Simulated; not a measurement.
# ErBi2O4I, PBE: a self-consistent calculation at fixed positions

Program: an electronic-structure code (development build), plane waves with its own PAW datasets. The cell is a known structure type with other elements put in, then strained and with its atoms displaced. It was generated, and needn't be a real material.

## Input

Lengths are in Å, energies in eV and positions fractional. Keys for the starting density, mixing and convergence are left out.

```yaml
crystal:
  lattice:
    - [3.911545, 0.0176, 0.027882]
    - [0.0176, 3.782593, -0.029458]
    - [0.068028, -0.071872, 9.633617]
  atoms:
    - { symbol: Er, position: [0.997535, 0.014004, 0.998412] }
    - { symbol: Bi, position: [0.504286, 0.50021, 0.737177] }
    - { symbol: Bi, position: [0.516257, 0.504091, 0.266915] }
    - { symbol: O, position: [0.491978, 0.004111, 0.858806] }
    - { symbol: O, position: [0.999886, 0.486765, 0.856809] }
    - { symbol: O, position: [0.499299, 0.989649, 0.1444] }
    - { symbol: O, position: [0.012063, 0.493239, 0.144977] }
    - { symbol: I, position: [0.997997, 0.99217, 0.503672] }
kpoints:
  mp_grid: { grid: [5, 5, 2], shift: [0.0, 0.0, 0.0] }
magnetization:
  spin_polarized: false
scf:
  occupations: { method: gaussian, width: 0.049 }
  lower_state_search: "off"
hamiltonian:
  pseudopotentials: { kind: paw }
  xc: pbe
basis:
  ecutwfc: 420
```

## Result

- Free energy: -46665.1527 eV per cell, -5833.1441 eV per atom (its zero depends on the PAW datasets)
- Energy extrapolated to zero smearing: -46665.1275 eV per cell
- Valence electrons: 93
- k-points at the start of the run: 26
- Spin: not polarised

Electrons near each atom are the smooth valence density's integral over a sphere (radii in Å: Er 1.40, Bi 1.40, O 0.95, I 1.40). The spheres may overlap, only waves up to 11 Å⁻¹ are summed, and the values aren't ionic charges.

| Atom | Electrons |
|---|---|
| Er 1 | 20.04 |
| Bi 2 | 12.74 |
| Bi 3 | 12.73 |
| O 4 | 5.69 |
| O 5 | 5.68 |
| O 6 | 5.67 |
| O 7 | 5.66 |
| I 8 | 15.15 |

Long-wave Fourier components of the smooth valence density, as its integral over the cell times exp(-iG·r), in electrons:

| h k l | d, Å | Re | Im |
|---|---|---|---|
| 0 0 1 | 9.632 | 16.8 | 0.49 |
| 0 0 2 | 4.816 | 4.82 | 0.36 |
| 1 0 0 | 3.911 | 9.47 | 1.01 |
| 0 1 0 | 3.782 | 9.31 | -1.04 |
| 1 0 1 | 3.642 | 6.81 | -0.02 |
| 1 0 -1 | 3.606 | 5.68 | -0.83 |
| 0 1 -1 | 3.539 | 5.58 | -2.64 |
| 0 1 1 | 3.502 | 7.01 | -1.86 |
| 0 0 3 | 3.211 | -7.95 | 1.42 |
| 1 0 2 | 3.058 | 40.2 | -1.08 |
| 1 0 -2 | 3.015 | 40.3 | 0.07 |
| 0 1 -2 | 2.997 | 39.5 | -0.34 |
| 0 1 2 | 2.953 | 40.2 | -1.40 |
| 1 1 0 | 2.732 | 20.0 | -2.13 |

This state isn't known to be the ground state.
